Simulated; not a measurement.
# Cu2Se2, r2SCAN: a self-consistent calculation at fixed positions

Program: an electronic-structure code (development build), plane waves with its own PAW datasets. The cell is a known structure type with other elements put in, at an estimated volume. It was generated, and needn't be a real material.

## Input

Lengths are in Å, energies in eV and positions fractional. Keys for the starting density, mixing and convergence are left out.

```yaml
crystal:
  lattice:
    - [5.24714478, 2.62357239, 2.62357239]
    - [2.62357239, 5.24714478, 2.62357239]
    - [2.62357239, 2.62357239, 5.24714478]
  atoms:
    - { symbol: Cu, position: [0.0, 0.0, 0.0], spin: 1.0 }
    - { symbol: Cu, position: [0.5, 0.5, 0.5], spin: 1.0 }
    - { symbol: Se, position: [0.25, 0.25, 0.25] }
    - { symbol: Se, position: [0.75, 0.75, 0.75] }
kpoints:
  mp_grid: { grid: [6, 6, 6], shift: [0.0, 0.0, 0.0] }
magnetization:
  spin_polarized: true
scf:
  occupations: { method: fermi_dirac }
hamiltonian:
  pseudopotentials: { kind: paw }
  xc: r2scan
basis:
  ecutwfc: 500
```

## Result

- Free energy: -24219.0937 eV per cell, -6054.7734 eV per atom (its zero depends on the PAW datasets)
- Energy extrapolated to zero smearing: -24219.0486 eV per cell
- Valence electrons: 70
- k-points at the start of the run: 32
- Spin: collinear, with every site's spin moment under 0.01 μB

Electrons near each atom are the smooth valence density's integral over a sphere (radii in Å: Cu 1.40, Se 1.40). The spheres may overlap, only waves up to 11 Å⁻¹ are summed, and the values aren't ionic charges.

| Atom | Electrons |
|---|---|
| Cu 1 | 18.47 |
| Cu 2 | 18.47 |
| Se 3 | 15.11 |
| Se 4 | 15.11 |

Long-wave Fourier components of the smooth valence density, as the integral over the cell of the density times exp(-iG·r), in electrons:

| h k l | d, Å | Re | Im |
|---|---|---|---|
| 0 1 1 | 3.029 | 7.32 | 0.00 |
| 1 0 1 | 3.029 | 7.32 | 0.00 |
| 1 1 0 | 3.029 | 7.32 | 0.00 |
| 2 2 2 | 3.029 | 7.31 | 0.00 |
| 1 2 1 | 2.624 | 47.0 | 0.00 |
| 1 1 2 | 2.624 | 47.0 | 0.00 |
| 2 1 1 | 2.624 | 47.0 | 0.00 |
| 1 -1 0 | 1.855 | 35.8 | 0.00 |
| 0 1 -1 | 1.855 | 35.8 | 0.00 |
| 1 0 -1 | 1.855 | 35.8 | 0.00 |
| 2 3 3 | 1.855 | 35.8 | 0.00 |
| 3 3 2 | 1.855 | 35.8 | 0.00 |
| 3 2 3 | 1.855 | 35.8 | 0.00 |
| 0 2 0 | 1.582 | 6.45 | 0.00 |

This state isn't known to be the ground state.
